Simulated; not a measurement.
# Li2Fe2F8, BLYP +U: a self-consistent calculation at fixed positions

Program: an electronic-structure code (development build), plane waves with its own PAW datasets. The cell is a known structure type with other elements put in, then strained and with its atoms displaced. It was generated, and needn't be a real material.

## Input

Lengths are in Å, energies in eV and positions fractional. Keys for the starting density, mixing and convergence are left out.

```yaml
crystal:
  lattice:
    - [5.433256, 0.055567, -0.01664]
    - [0.047565, 4.797289, 0.051293]
    - [-2.277905, 0.032597, 4.934153]
  atoms:
    - { symbol: Li, position: [0.502031, 0.477848, 0.005803] }
    - { symbol: Li, position: [0.511911, 0.981235, 0.506411] }
    - { symbol: Fe, position: [0.977945, 0.004956, 0.984908] }
    - { symbol: Fe, position: [0.994792, 0.480312, 0.509667] }
    - { symbol: F, position: [0.856205, 0.784382, 0.688722] }
    - { symbol: F, position: [0.134363, 0.290412, 0.8016] }
    - { symbol: F, position: [0.167525, 0.194419, 0.34361] }
    - { symbol: F, position: [0.877972, 0.69688, 0.187899] }
    - { symbol: F, position: [0.298978, 0.695557, 0.60871] }
    - { symbol: F, position: [0.687618, 0.186001, 0.871858] }
    - { symbol: F, position: [0.676477, 0.293885, 0.379108] }
    - { symbol: F, position: [0.33645, 0.819328, 0.137603] }
  symmetry: { detect: false, time_reversal: true }
kpoints:
  mp_grid: { grid: [4, 4, 4], shift: [0.0, 0.0, 0.5] }
magnetization:
  spin_polarized: true
scf:
  occupations: { method: methfessel_paxton, width: 0.0146 }
  lower_state_search: "off"
hamiltonian:
  pseudopotentials: { kind: paw }
  xc: blyp
  hubbard:
    projectors: all-electron-ortho-atomic
    sites: [{ species: Fe, l: d, u_eff: 6.04 }]
basis:
  ecutwfc: 420
```

## Result

- Free energy: -15874.9656 eV per cell, -1322.9138 eV per atom (its zero depends on the PAW datasets)
- Energy extrapolated to zero smearing: -15874.9656 eV per cell
- Valence electrons: 94
- k-points at the start of the run: 32
- Spin: collinear
- Total spin moment of the cell: about 0.0 μB

Electrons near each atom are the smooth valence density's integral over a sphere (radii in Å: Li 1.40, Fe 1.40, F 0.96). The spheres may overlap, only waves up to 11 Å⁻¹ are summed, and the values aren't ionic charges. The spin moments are the program's own, from other spheres that don't overlap.

| Atom | Electrons | Spin moment, μB |
|---|---|---|
| Li 1 | 3.11 | 0.00 |
| Li 2 | 3.63 | 0.00 |
| Fe 3 | 16.60 | -3.69 |
| Fe 4 | 16.83 | 3.75 |
| F 5 | 6.80 | -0.05 |
| F 6 | 6.87 | 0.07 |
| F 7 | 6.75 | -0.01 |
| F 8 | 6.78 | 0.01 |
| F 9 | 6.76 | 0.11 |
| F 10 | 6.86 | -0.15 |
| F 11 | 6.77 | 0.11 |
| F 12 | 6.73 | -0.08 |

Long-wave Fourier components of the smooth valence density, as its integral over the cell times exp(-iG·r), in electrons:

| h k l | d, Å | Re | Im |
|---|---|---|---|
| 0 0 1 | 4.926 | -2.64 | 2.10 |
| 1 0 0 | 4.925 | 27.5 | 1.55 |
| 0 1 0 | 4.796 | 1.30 | -2.12 |
| 1 0 -1 | 4.582 | 0.92 | -0.58 |
| 1 1 0 | 3.484 | 1.24 | 0.20 |
| 0 1 1 | 3.475 | 24.0 | 1.42 |
| 0 1 -1 | 3.399 | 21.3 | 1.31 |
| 1 -1 0 | 3.389 | -4.17 | 1.44 |
| 1 1 -1 | 3.321 | 31.8 | 3.02 |
| 1 -1 -1 | 3.304 | 33.4 | -0.66 |
| 1 0 1 | 2.921 | -1.74 | 6.79 |
| 1 0 -2 | 2.707 | 15.4 | 0.54 |
| 2 0 -1 | 2.706 | 0.48 | 3.87 |
| 1 1 1 | 2.528 | 12.2 | 2.73 |

This state isn't known to be the ground state.
